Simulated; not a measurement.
# CuLa, PBE: a self-consistent calculation at fixed positions

Program: an electronic-structure code (development build), plane waves with its own PAW datasets. The cell is a known structure type with other elements put in, then strained and with its atoms displaced. It was generated, and needn't be a real material.

## Input

Lengths are in Å, energies in eV and positions fractional. Keys for the starting density, mixing and convergence are left out.

```yaml
crystal:
  lattice:
    - [3.566093, -0.02045, 0.029255]
    - [-0.02045, 3.690497, 0.005202]
    - [0.029255, 0.005202, 3.671716]
  atoms:
    - { symbol: Cu, position: [0.024169, 0.999718, 0.015943] }
    - { symbol: La, position: [0.485309, 0.497692, 0.49846] }
kpoints:
  mp_grid: { grid: [5, 5, 5], shift: [0.0, 0.0, 0.5] }
magnetization:
  spin_polarized: false
scf:
  occupations: { method: fermi_dirac }
  lower_state_search: "off"
hamiltonian:
  pseudopotentials: { kind: paw }
  xc: pbe
basis:
  ecutwfc: 420
```

## Result

- Free energy: -12875.5272 eV per cell, -6437.7636 eV per atom (its zero depends on the PAW datasets)
- Energy extrapolated to zero smearing: -12875.4906 eV per cell
- Valence electrons: 30
- k-points at the start of the run: 63
- Spin: not polarised

Electrons near each atom are the smooth valence density's integral over a sphere (radii in Å: Cu 1.40, La 1.40). The spheres may overlap, only waves up to 11 Å⁻¹ are summed, and the values aren't ionic charges.

| Atom | Electrons |
|---|---|
| Cu 1 | 18.40 |
| La 2 | 8.27 |

Long-wave Fourier components of the smooth valence density, as its integral over the cell times exp(-iG·r), in electrons:

| h k l | d, Å | Re | Im |
|---|---|---|---|
| 0 1 0 | 3.690 | 10.4 | -0.05 |
| 0 0 1 | 3.671 | 10.4 | -1.64 |
| 1 0 0 | 3.566 | 10.4 | -2.86 |
| 0 1 1 | 2.607 | 16.5 | -1.26 |
| 0 1 -1 | 2.599 | 16.5 | 1.39 |
| 1 -1 0 | 2.579 | 16.2 | -1.84 |
| 1 0 1 | 2.579 | 16.0 | -3.07 |
| 1 1 0 | 2.550 | 16.1 | -1.70 |
| 1 0 -1 | 2.537 | 16.2 | -0.46 |
| 1 -1 1 | 2.120 | 9.60 | -3.13 |
| 1 1 1 | 2.108 | 9.60 | -3.12 |
| 1 -1 -1 | 2.101 | 9.94 | -0.75 |
| 1 1 -1 | 2.081 | 9.91 | -0.75 |
| 0 2 0 | 1.845 | 11.6 | 0.06 |

This state isn't known to be the ground state.
